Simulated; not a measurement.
# Na2Sc2Se4, a composed functional: a self-consistent calculation at fixed positions

Program: an electronic-structure code (development build), plane waves with its own PAW datasets. The cell is a crystal's, with a point defect. It was generated, and needn't be a real material.

## Input

Lengths are in Å, energies in eV and positions fractional. Keys for the starting density, mixing and convergence are left out.

```yaml
crystal:
  lattice:
    - [6.008013, 3.405471, -0.042665]
    - [-2.031496, 3.455397, 0.032323]
    - [-0.051626, -2.267663, 6.94719]
  atoms:
    - { symbol: Na, position: [0.016946, 0.043625, 0.013015] }
    - { symbol: Sc, position: [0.502492, 0.453343, 0.052019] }
    - { symbol: Sc, position: [0.263142, 0.738276, 0.501052] }
    - { symbol: Na, position: [0.708384, 0.262479, 0.552228] }
    - { symbol: Se, position: [0.117152, 0.378846, 0.726116] }
    - { symbol: Se, position: [0.594549, 0.825898, 0.695903] }
    - { symbol: Se, position: [0.333647, 0.136634, 0.301515] }
    - { symbol: Se, position: [0.909655, 0.61992, 0.24136] }
kpoints:
  mp_grid: { grid: [3, 5, 3], shift: [0.0, 0.5, 0.0] }
magnetization:
  spin_polarized: false
scf:
  occupations: { method: fermi_dirac, width: 0.0393 }
  lower_state_search: "off"
hamiltonian:
  pseudopotentials: { kind: paw }
  xc: { exchange: { pbe: 0.7, slater: 0.3 }, correlation: pbesol }
basis:
  ecutwfc: 420
```

## Result

- Free energy: -28956.7448 eV per cell, -3619.5931 eV per atom (its zero depends on the PAW datasets)
- Energy extrapolated to zero smearing: -28956.7446 eV per cell
- Valence electrons: 104
- k-points at the start of the run: 23
- Spin: not polarised

Electrons near each atom are the smooth valence density's integral over a sphere (radii in Å: Na 1.40, Sc 1.40, Se 1.40). The spheres may overlap, only waves up to 11 Å⁻¹ are summed, and the values aren't ionic charges.

| Atom | Electrons |
|---|---|
| Na 1 | 8.37 |
| Sc 2 | 9.13 |
| Sc 3 | 9.69 |
| Na 4 | 8.56 |
| Se 5 | 14.97 |
| Se 6 | 15.13 |
| Se 7 | 15.16 |
| Se 8 | 14.96 |

Long-wave Fourier components of the smooth valence density, as its integral over the cell times exp(-iG·r), in electrons:

| h k l | d, Å | Re | Im |
|---|---|---|---|
| 0 0 1 | 6.955 | -11.3 | -1.13 |
| 1 0 0 | 6.799 | -0.28 | -8.63 |
| 1 0 -1 | 5.352 | 11.9 | 8.32 |
| 1 0 1 | 4.485 | 3.32 | -0.92 |
| 0 1 0 | 3.867 | -5.54 | -2.30 |
| 0 1 -1 | 3.834 | -1.34 | -2.90 |
| 0 0 2 | 3.478 | -17.1 | -15.0 |
| 1 -1 0 | 3.453 | 1.45 | -1.26 |
| 2 0 0 | 3.399 | 5.43 | -5.72 |
| 1 1 -1 | 3.393 | 1.82 | 0.03 |
| 1 0 -2 | 3.342 | -18.8 | -0.95 |
| 1 -1 1 | 3.290 | -19.7 | -7.44 |
| 2 0 -1 | 3.290 | -16.6 | 2.04 |
| 1 1 0 | 3.277 | -18.1 | -5.38 |

This state isn't known to be the ground state.
